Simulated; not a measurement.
# Bi4Fe4O12, PBE +U: a self-consistent calculation at fixed positions

Program: an electronic-structure code (development build), plane waves with its own PAW datasets. The cell matches entry 7233675 of the Crystallography Open Database, at 1.018 times its volume per atom.

## Input

Lengths are in Å, energies in eV and positions fractional. Keys for the starting density, mixing and convergence are left out.

```yaml
crystal:
  lattice:
    - [2.80790028, -1.62113891, 9.30790904]
    - [-2.80790028, 1.62114897, 4.65395452]
    - [2.80790028, 4.86343685, 0.0]
  atoms:
    - { symbol: Bi, position: [0.0, 0.0, 0.0] }
    - { symbol: Bi, position: [0.5, 0.0, 0.5] }
    - { symbol: Bi, position: [0.0, 0.5, 0.5] }
    - { symbol: Bi, position: [0.5, 0.5, 0.0] }
    - { symbol: Fe, position: [0.22109, 0.22109, 0.0], spin: 4.0 }
    - { symbol: Fe, position: [0.72109, 0.22109, 0.5], spin: -4.0 }
    - { symbol: Fe, position: [0.22109, 0.72109, 0.5], spin: 4.0 }
    - { symbol: Fe, position: [0.72109, 0.72109, 0.0], spin: -4.0 }
    - { symbol: O, position: [0.166595, 0.52383, 0.231705] }
    - { symbol: O, position: [0.666595, 0.52383, 0.731705] }
    - { symbol: O, position: [0.22936, 0.3983, 0.70553] }
    - { symbol: O, position: [0.72936, 0.3983, 0.20553] }
    - { symbol: O, position: [0.461065, 0.93489, 0.062765] }
    - { symbol: O, position: [0.961065, 0.93489, 0.562765] }
    - { symbol: O, position: [0.166595, 0.02383, 0.268295] }
    - { symbol: O, position: [0.666595, 0.02383, 0.768295] }
    - { symbol: O, position: [0.22936, 0.8983, 0.79447] }
    - { symbol: O, position: [0.72936, 0.8983, 0.29447] }
    - { symbol: O, position: [0.461065, 0.43489, 0.437235] }
    - { symbol: O, position: [0.961065, 0.43489, 0.937235] }
kpoints:
  mp_grid: { grid: [3, 4, 3], shift: [0.5, 0.5, 0.5] }
magnetization:
  spin_polarized: true
scf:
  occupations: { method: fermi_dirac, width: 0.0118 }
hamiltonian:
  pseudopotentials: { kind: paw }
  xc: pbe
  hubbard:
    projectors: all-electron-ortho-atomic
    sites: [{ species: Fe, l: d, u_eff: 3.52 }]
basis:
  ecutwfc: 420
```

## Result

- Free energy: -74306.0247 eV per cell, -3715.3012 eV per atom (its zero depends on the PAW datasets)
- Energy extrapolated to zero smearing: -74306.0247 eV per cell
- Valence electrons: 196
- k-points at the start of the run: 18 (the crystal's symmetry wasn't imposed)
- Spin: collinear
- Total spin moment of the cell: about 0.0 μB

Electrons near each atom are the smooth valence density's integral over a sphere (radii in Å: Bi 1.40, Fe 1.40, O 0.95). The spheres may overlap, only waves up to 11 Å⁻¹ are summed, and the values aren't ionic charges. The spin moments are the program's own, from other spheres that don't overlap.

| Atom | Electrons | Spin moment, μB |
|---|---|---|
| Bi 1 | 12.64 | 0.00 |
| Bi 2 | 12.64 | 0.00 |
| Bi 3 | 12.64 | 0.00 |
| Bi 4 | 12.64 | 0.00 |
| Fe 5 | 15.75 | -3.77 |
| Fe 6 | 15.75 | -3.77 |
| Fe 7 | 15.75 | 3.77 |
| Fe 8 | 15.75 | 3.77 |
| O 9 | 5.68 | -0.05 |
| O 10 | 5.68 | -0.05 |
| O 11 | 5.68 | -0.05 |
| O 12 | 5.68 | -0.05 |
| O 13 | 5.68 | -0.05 |
| O 14 | 5.68 | -0.05 |
| O 15 | 5.68 | 0.05 |
| O 16 | 5.68 | 0.05 |
| O 17 | 5.68 | 0.05 |
| O 18 | 5.68 | 0.05 |
| O 19 | 5.68 | 0.05 |
| O 20 | 5.68 | 0.05 |

Long-wave Fourier components of the smooth valence density, as its integral over the cell times exp(-iG·r), in electrons:

| h k l | d, Å | Re | Im |
|---|---|---|---|
| 1 1 1 | 3.990 | -19.7 | -31.5 |
| 2 0 0 | 3.990 | -19.7 | -31.5 |
| 1 1 -1 | 3.990 | -19.7 | -31.5 |
| 3 1 -1 | 2.836 | 53.1 | 16.6 |
| 2 2 0 | 2.836 | 53.1 | 16.6 |
| 3 1 1 | 2.836 | 53.1 | 16.6 |
| 0 0 2 | 2.808 | 52.9 | 0.00 |
| 1 -1 -1 | 2.808 | 52.9 | 0.00 |
| 1 -1 1 | 2.808 | 52.9 | 0.00 |
| 2 1 2 | 2.404 | 17.4 | -13.7 |
| 1 2 1 | 2.404 | -17.4 | 13.7 |
| 2 1 -2 | 2.404 | -17.4 | 13.7 |
| 3 0 -1 | 2.404 | 17.4 | -13.7 |
| 1 2 -1 | 2.404 | 17.4 | -13.7 |

This state isn't known to be the ground state.
